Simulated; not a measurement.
# InAu2Tb, PBE: a self-consistent calculation at fixed positions

Program: an electronic-structure code (development build), plane waves with its own PAW datasets. The cell is a known structure type with other elements put in, then strained and with its atoms displaced. It was generated, and needn't be a real material.

## Input

Lengths are in Å, energies in eV and positions fractional. Keys for the starting density, mixing and convergence are left out.

```yaml
crystal:
  lattice:
    - [0.028039, 3.593302, 3.525819]
    - [3.549333, 0.010434, 3.543424]
    - [3.513563, 3.575137, 0.046205]
  atoms:
    - { symbol: In, position: [0.462411, 0.517396, 0.537624] }
    - { symbol: Au, position: [0.226966, 0.282298, 0.25938] }
    - { symbol: Au, position: [0.745878, 0.721647, 0.763097] }
    - { symbol: Tb, position: [0.002672, 0.004211, 0.007614] }
kpoints:
  mp_grid: { grid: [5, 5, 5], shift: [0.0, 0.0, 0.5] }
magnetization:
  spin_polarized: false
scf:
  occupations: { method: fermi_dirac }
  lower_state_search: "off"
hamiltonian:
  pseudopotentials: { kind: paw }
  xc: pbe
basis:
  ecutwfc: 420
```

## Result

- Free energy: -41837.8329 eV per cell, -10459.4582 eV per atom (its zero depends on the PAW datasets)
- Energy extrapolated to zero smearing: -41837.3948 eV per cell
- Valence electrons: 70
- k-points at the start of the run: 63
- Spin: not polarised

Electrons near each atom are the smooth valence density's integral over a sphere (radii in Å: In 1.40, Au 1.40, Tb 1.40). The spheres may overlap, only waves up to 11 Å⁻¹ are summed, and the values aren't ionic charges.

| Atom | Electrons |
|---|---|
| In 1 | 11.42 |
| Au 2 | 17.85 |
| Au 3 | 17.85 |
| Tb 4 | 16.88 |

Long-wave Fourier components of the smooth valence density, as the integral over the cell of the density times exp(-iG·r), in electrons:

| h k l | d, Å | Re | Im |
|---|---|---|---|
| 1 1 1 | 4.115 | 8.18 | -0.25 |
| 0 1 0 | 4.099 | -0.74 | 0.72 |
| 1 0 0 | 4.071 | 6.67 | -2.30 |
| 0 0 1 | 4.044 | 5.27 | 1.50 |
| 1 0 1 | 3.579 | -5.04 | -1.25 |
| 0 1 1 | 3.517 | -5.05 | -1.69 |
| 1 1 0 | 3.511 | -4.80 | -1.41 |
| 2 1 1 | 2.517 | 35.7 | 1.43 |
| 1 -1 0 | 2.511 | 34.7 | 4.07 |
| 1 2 1 | 2.508 | 34.6 | -2.72 |
| 1 1 2 | 2.506 | 35.1 | -4.82 |
| 0 1 -1 | 2.496 | 35.1 | 2.11 |
| 1 0 -1 | 2.462 | 34.1 | 6.06 |
| 2 1 2 | 2.158 | 2.46 | -0.76 |

This state isn't known to be the ground state. Spin polarisation was switched off, and a magnetic state may lie much lower.
